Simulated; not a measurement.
# Y3Ga3Mg3, PBE: a self-consistent calculation at fixed positions

Program: an electronic-structure code (development build), plane waves with its own PAW datasets. The cell is strained, with displaced atoms. It was generated, and needn't be a real material.

## Input

Lengths are in Å, energies in eV and positions fractional. Keys for the starting density, mixing and convergence are left out.

```yaml
crystal:
  lattice:
    - [3.515653, 6.108708, 0.006879]
    - [-3.490815, 6.094368, -0.003084]
    - [0.006059, 0.001332, 4.298672]
  atoms:
    - { symbol: "Y", position: [0.584962, 0.426687, 0.525702] }
    - { symbol: "Y", position: [0.41455, 0.02862, 0.487572] }
    - { symbol: "Y", position: [0.996307, 0.563602, 0.510727] }
    - { symbol: Ga, position: [0.369385, 0.29491, 0.006684] }
    - { symbol: Ga, position: [0.669534, 0.646576, 0.982749] }
    - { symbol: Ga, position: [0.038642, 0.955057, 0.505321] }
    - { symbol: Mg, position: [0.256894, 0.745655, 0.021133] }
    - { symbol: Mg, position: [0.731916, 0.03768, 0.959451] }
    - { symbol: Mg, position: [0.02873, 0.202, 0.988449] }
kpoints:
  mp_grid: { grid: [3, 3, 4], shift: [0.0, 0.0, 0.0] }
magnetization:
  spin_polarized: false
scf:
  occupations: { method: fermi_dirac }
  lower_state_search: "off"
hamiltonian:
  pseudopotentials: { kind: paw }
  xc: pbe
basis:
  ecutwfc: 420
```

## Result

- Free energy: -28669.1995 eV per cell, -3185.4666 eV per atom (its zero depends on the PAW datasets)
- Energy extrapolated to zero smearing: -28669.1530 eV per cell
- Valence electrons: 102
- k-points at the start of the run: 19
- Spin: not polarised

Electrons near each atom are the smooth valence density's integral over a sphere (radii in Å: Y 1.40, Ga 1.40, Mg 1.40). The spheres may overlap, only waves up to 11 Å⁻¹ are summed, and the values aren't ionic charges.

| Atom | Electrons |
|---|---|
| Y 1 | 8.97 |
| Y 2 | 9.00 |
| Y 3 | 8.89 |
| Ga 4 | 12.40 |
| Ga 5 | 12.24 |
| Ga 6 | 12.24 |
| Mg 7 | 9.21 |
| Mg 8 | 9.25 |
| Mg 9 | 9.16 |

Long-wave Fourier components of the smooth valence density, as its integral over the cell times exp(-iG·r), in electrons:

| h k l | d, Å | Re | Im |
|---|---|---|---|
| 1 1 0 | 6.101 | 4.35 | -0.84 |
| 1 0 0 | 6.087 | -1.38 | -2.64 |
| 0 1 0 | 6.065 | 4.62 | -2.45 |
| 0 0 1 | 4.299 | 13.1 | 3.78 |
| 2 1 0 | 3.524 | 13.9 | -7.83 |
| 1 0 1 | 3.516 | -15.2 | 2.50 |
| 1 1 1 | 3.515 | -4.43 | -0.45 |
| 1 1 -1 | 3.513 | -3.88 | -1.39 |
| 1 2 0 | 3.512 | 17.0 | 11.8 |
| 0 1 -1 | 3.511 | -4.78 | -4.52 |
| 1 0 -1 | 3.507 | -5.64 | 1.64 |
| 0 1 1 | 3.504 | -3.10 | -4.38 |
| 1 -1 0 | 3.503 | 13.8 | -8.31 |
| 2 2 0 | 3.051 | 4.91 | -1.74 |

This state isn't known to be the ground state.
